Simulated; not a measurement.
# Au2InTb, PBE: a self-consistent calculation at fixed positions

Program: an electronic-structure code (development build), plane waves with its own PAW datasets. The cell is a known structure type with other elements put in, then strained and with its atoms displaced. It was generated, and needn't be a real material.

## Input

Lengths are in Å, energies in eV and positions fractional. Keys for the starting density, mixing and convergence are left out.

```yaml
crystal:
  lattice:
    - [0.02345, 3.516173, 3.532332]
    - [3.439693, 0.087208, 3.468573]
    - [3.460654, 3.473376, 0.066247]
  atoms:
    - { symbol: Au, position: [0.298825, 0.220128, 0.236327] }
    - { symbol: Au, position: [0.757596, 0.755717, 0.746435] }
    - { symbol: In, position: [0.002167, 0.023185, 0.963625] }
    - { symbol: Tb, position: [0.529242, 0.501416, 0.458209] }
kpoints:
  mp_grid: { grid: [5, 5, 5], shift: [0.5, 0.0, 0.0] }
magnetization:
  spin_polarized: true
scf:
  occupations: { method: fermi_dirac }
hamiltonian:
  pseudopotentials: { kind: paw }
  xc: pbe
basis:
  ecutwfc: 420
```

## Result

- Free energy: -41842.7972 eV per cell, -10460.6993 eV per atom (its zero depends on the PAW datasets)
- Energy extrapolated to zero smearing: -41842.6881 eV per cell
- Valence electrons: 70
- k-points at the start of the run: 63
- Spin: collinear
- Total spin moment of the cell: about 5.9 μB

Electrons near each atom are the smooth valence density's integral over a sphere (radii in Å: Au 1.40, In 1.40, Tb 1.40). The spheres may overlap, only waves up to 11 Å⁻¹ are summed, and the values aren't ionic charges. The spin moments are the program's own, from other spheres that don't overlap.

| Atom | Electrons | Spin moment, μB |
|---|---|---|
| Au 1 | 17.93 | 0.00 |
| Au 2 | 17.93 | 0.00 |
| In 3 | 11.50 | -0.01 |
| Tb 4 | 16.85 | 5.81 |

Long-wave Fourier components of the smooth valence density, as the integral over the cell of the density times exp(-iG·r), in electrons:

| h k l | d, Å | Re | Im |
|---|---|---|---|
| 1 1 1 | 4.054 | -5.00 | -0.32 |
| 1 0 0 | 4.017 | -8.01 | 3.07 |
| 0 0 1 | 3.952 | -3.41 | -1.45 |
| 0 1 0 | 3.920 | -1.47 | -0.97 |
| 1 1 0 | 3.466 | -5.25 | -1.14 |
| 1 0 1 | 3.449 | -4.93 | 6.03 |
| 0 1 1 | 3.438 | -4.96 | 0.54 |
| 2 1 1 | 2.492 | 34.7 | -5.04 |
| 1 1 2 | 2.451 | 33.8 | 5.05 |
| 1 2 1 | 2.441 | 34.3 | 0.66 |
| 1 0 -1 | 2.440 | 32.6 | -9.85 |
| 1 -1 0 | 2.420 | 32.8 | -5.39 |
| 0 1 -1 | 2.400 | 33.0 | -4.29 |
| 2 2 1 | 2.112 | -3.09 | 0.56 |

This state isn't known to be the ground state. An open f shell has many self-consistent states, and a run often ends in a higher one.
